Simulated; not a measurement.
# Hg4I4, r2SCAN: a self-consistent calculation at fixed positions

Program: an electronic-structure code (development build), plane waves with its own PAW datasets. The cell is strained, with displaced atoms. It was generated, and needn't be a real material.

## Input

Lengths are in Å, energies in eV and positions fractional. Keys for the starting density, mixing and convergence are left out.

```yaml
crystal:
  lattice:
    - [5.148749, -0.137954, 0.040711]
    - [-0.137954, 4.772683, 0.175556]
    - [0.096067, 0.414268, 12.032204]
  atoms:
    - { symbol: Hg, position: [0.02944, 0.995548, 0.125457] }
    - { symbol: Hg, position: [0.491516, 0.495915, 0.616946] }
    - { symbol: Hg, position: [0.507268, 0.479256, 0.383886] }
    - { symbol: Hg, position: [0.001668, 0.027086, 0.88823] }
    - { symbol: I, position: [0.951968, 0.959917, 0.333521] }
    - { symbol: I, position: [0.488202, 0.464919, 0.84238] }
    - { symbol: I, position: [0.504219, 0.476156, 0.140693] }
    - { symbol: I, position: [0.915966, 0.994188, 0.655284] }
kpoints:
  mp_grid: { grid: [4, 4, 2], shift: [0.0, 0.5, 0.5] }
magnetization:
  spin_polarized: false
scf:
  occupations: { method: fermi_dirac, width: 0.0408 }
  lower_state_search: "off"
hamiltonian:
  pseudopotentials: { kind: paw }
  xc: r2scan
basis:
  ecutwfc: 500
```

## Result

- Free energy: -85425.1285 eV per cell, -10678.1411 eV per atom (its zero depends on the PAW datasets)
- Energy extrapolated to zero smearing: -85425.1285 eV per cell
- Valence electrons: 148
- k-points at the start of the run: 16
- Spin: not polarised

Electrons near each atom are the smooth valence density's integral over a sphere (radii in Å: Hg 1.40, I 1.40). The spheres may overlap, only waves up to 11 Å⁻¹ are summed, and the values aren't ionic charges.

| Atom | Electrons |
|---|---|
| Hg 1 | 18.55 |
| Hg 2 | 18.48 |
| Hg 3 | 18.45 |
| Hg 4 | 18.46 |
| I 5 | 15.15 |
| I 6 | 15.09 |
| I 7 | 15.06 |
| I 8 | 15.08 |

Long-wave Fourier components of the smooth valence density, as the integral over the cell of the density times exp(-iG·r), in electrons:

| h k l | d, Å | Re | Im |
|---|---|---|---|
| 0 0 1 | 12.007 | 1.63 | -0.71 |
| 0 0 2 | 6.004 | -14.9 | -2.12 |
| 1 0 0 | 5.142 | -2.72 | 7.08 |
| 1 0 1 | 4.760 | 17.0 | -11.4 |
| 0 1 0 | 4.758 | -0.04 | -5.95 |
| 1 0 -1 | 4.695 | 20.9 | -5.07 |
| 0 1 1 | 4.537 | 22.1 | -6.68 |
| 0 1 -1 | 4.319 | 13.4 | -2.49 |
| 0 0 3 | 4.002 | 0.55 | 1.14 |
| 1 0 2 | 3.942 | -3.54 | -2.73 |
| 1 0 -2 | 3.869 | -2.91 | -5.03 |
| 0 1 2 | 3.867 | -1.23 | -1.38 |
| 0 1 -2 | 3.605 | -6.66 | -0.48 |
| 1 -1 0 | 3.595 | 101 | -0.50 |

This state isn't known to be the ground state.
